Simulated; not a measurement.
# O4BrYbBi2, a composed functional: a self-consistent calculation at fixed positions

Program: an electronic-structure code (development build), plane waves with its own PAW datasets. The cell is a known structure type with other elements put in, then strained and with its atoms displaced. It was generated, and needn't be a real material.

## Input

Lengths are in Å, energies in eV and positions fractional. Keys for the starting density, mixing and convergence are left out.

```yaml
crystal:
  lattice:
    - [4.057916, -0.064291, -0.146104]
    - [-0.064291, 4.018075, -0.025983]
    - [-0.343978, -0.061173, 9.028538]
  atoms:
    - { symbol: O, position: [0.469157, 0.037029, 0.859968] }
    - { symbol: O, position: [0.985874, 0.515236, 0.848792] }
    - { symbol: O, position: [0.525343, 0.981306, 0.166689] }
    - { symbol: O, position: [0.994051, 0.477951, 0.155927] }
    - { symbol: Br, position: [0.00636, 0.01177, 0.483273] }
    - { symbol: Yb, position: [0.0145, 0.017883, 0.01002] }
    - { symbol: Bi, position: [0.494482, 0.462648, 0.71857] }
    - { symbol: Bi, position: [0.464984, 0.496959, 0.253723] }
kpoints:
  mp_grid: { grid: [5, 5, 2], shift: [0.0, 0.5, 0.5] }
magnetization:
  spin_polarized: false
scf:
  occupations: { method: fermi_dirac, width: 0.0986 }
  lower_state_search: "off"
hamiltonian:
  pseudopotentials: { kind: paw }
  xc: { exchange: { rpw86: 0.66, b88: 0.34 }, correlation: pbe }
basis:
  ecutwfc: 420
```

## Result

- Free energy: -43888.3869 eV per cell, -5486.0484 eV per atom (its zero depends on the PAW datasets)
- Energy extrapolated to zero smearing: -43888.2516 eV per cell
- Valence electrons: 85
- k-points at the start of the run: 25
- Spin: not polarised

Electrons near each atom are the smooth valence density's integral over a sphere (radii in Å: O 0.95, Br 1.40, Yb 1.40, Bi 1.40). The spheres may overlap, only waves up to 11 Å⁻¹ are summed, and the values aren't ionic charges.

| Atom | Electrons |
|---|---|
| O 1 | 5.62 |
| O 2 | 5.60 |
| O 3 | 5.70 |
| O 4 | 5.73 |
| Br 5 | 6.05 |
| Yb 6 | 21.92 |
| Bi 7 | 12.61 |
| Bi 8 | 12.86 |

Long-wave Fourier components of the smooth valence density, as its integral over the cell times exp(-iG·r), in electrons:

| h k l | d, Å | Re | Im |
|---|---|---|---|
| 0 0 1 | 9.010 | 26.6 | -3.01 |
| 0 0 2 | 4.505 | -3.97 | -4.27 |
| 1 0 0 | 4.048 | 3.56 | -3.94 |
| 0 1 0 | 4.016 | 3.29 | -5.74 |
| 1 0 -1 | 3.799 | 17.1 | -0.05 |
| 0 1 -1 | 3.689 | 14.0 | -0.27 |
| 0 1 1 | 3.648 | 18.3 | -3.46 |
| 1 0 1 | 3.594 | 15.7 | -2.34 |
| 1 0 -2 | 3.129 | 33.9 | -0.85 |
| 0 1 -2 | 3.020 | 34.4 | -1.63 |
| 0 0 3 | 3.003 | 1.08 | -0.02 |
| 0 1 2 | 2.976 | 33.3 | 1.18 |
| 1 0 2 | 2.905 | 33.7 | 0.61 |
| 1 -1 0 | 2.899 | 16.4 | -0.56 |

This state isn't known to be the ground state.
